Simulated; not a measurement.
# TiK2F6, r2SCAN: a self-consistent calculation at fixed positions

Program: an electronic-structure code (development build), plane waves with its own PAW datasets. The cell is a known structure type with other elements put in, at an estimated volume. It was generated, and needn't be a real material.

## Input

Lengths are in Å, energies in eV and positions fractional. Keys for the starting density, mixing and convergence are left out.

```yaml
crystal:
  lattice:
    - [6.028188, 0.0, 0.0]
    - [-3.014094, 5.220568, 0.0]
    - [0.0, 0.0, 4.855151]
  atoms:
    - { symbol: Ti, position: [0.0, 0.0, 0.0] }
    - { symbol: K, position: [0.6667, 0.3333, 0.3072] }
    - { symbol: K, position: [0.3333, 0.6667, 0.6928] }
    - { symbol: F, position: [0.144, 0.856, 0.2083] }
    - { symbol: F, position: [0.144, 0.288, 0.2083] }
    - { symbol: F, position: [0.712, 0.856, 0.2083] }
    - { symbol: F, position: [0.856, 0.144, 0.7917] }
    - { symbol: F, position: [0.288, 0.144, 0.7917] }
    - { symbol: F, position: [0.856, 0.712, 0.7917] }
kpoints:
  mp_grid: { grid: [4, 4, 4], shift: [0.0, 0.0, 0.0] }
magnetization:
  spin_polarized: false
scf:
  occupations: { method: fermi_dirac }
  lower_state_search: "off"
hamiltonian:
  pseudopotentials: { kind: paw }
  xc: r2scan
basis:
  ecutwfc: 500
```

## Result

- Free energy: -10461.5678 eV per cell, -1162.3964 eV per atom (its zero depends on the PAW datasets)
- Energy extrapolated to zero smearing: -10461.5678 eV per cell
- Valence electrons: 72
- k-points at the start of the run: 24
- Spin: not polarised

Electrons near each atom are the smooth valence density's integral over a sphere (radii in Å: Ti 1.40, K 1.40, F 0.96). The spheres may overlap, only waves up to 11 Å⁻¹ are summed, and the values aren't ionic charges.

| Atom | Electrons |
|---|---|
| Ti 1 | 13.28 |
| K 2 | 7.77 |
| K 3 | 7.77 |
| F 4 | 6.78 |
| F 5 | 6.78 |
| F 6 | 6.78 |
| F 7 | 6.78 |
| F 8 | 6.78 |
| F 9 | 6.78 |

Long-wave Fourier components of the smooth valence density, as its integral over the cell times exp(-iG·r), in electrons:

| h k l | d, Å | Re | Im |
|---|---|---|---|
| 0 1 0 | 5.221 | 15.7 | 0.00 |
| 1 0 0 | 5.221 | 15.7 | 0.00 |
| 1 -1 0 | 5.221 | 15.7 | 0.00 |
| 0 0 1 | 4.855 | 14.5 | 0.00 |
| 0 1 1 | 3.555 | 10.6 | 0.00 |
| 0 1 -1 | 3.555 | 15.4 | 0.00 |
| 1 0 1 | 3.555 | 15.4 | 0.00 |
| 1 0 -1 | 3.555 | 10.6 | 0.00 |
| 1 -1 1 | 3.555 | 10.6 | 0.00 |
| 1 -1 -1 | 3.555 | 15.4 | 0.00 |
| 1 1 0 | 3.014 | 8.12 | 0.00 |
| 1 -2 0 | 3.014 | 8.12 | 0.00 |
| 2 -1 0 | 3.014 | 8.12 | 0.00 |
| 0 2 0 | 2.610 | -11.9 | 0.00 |

This state isn't known to be the ground state.
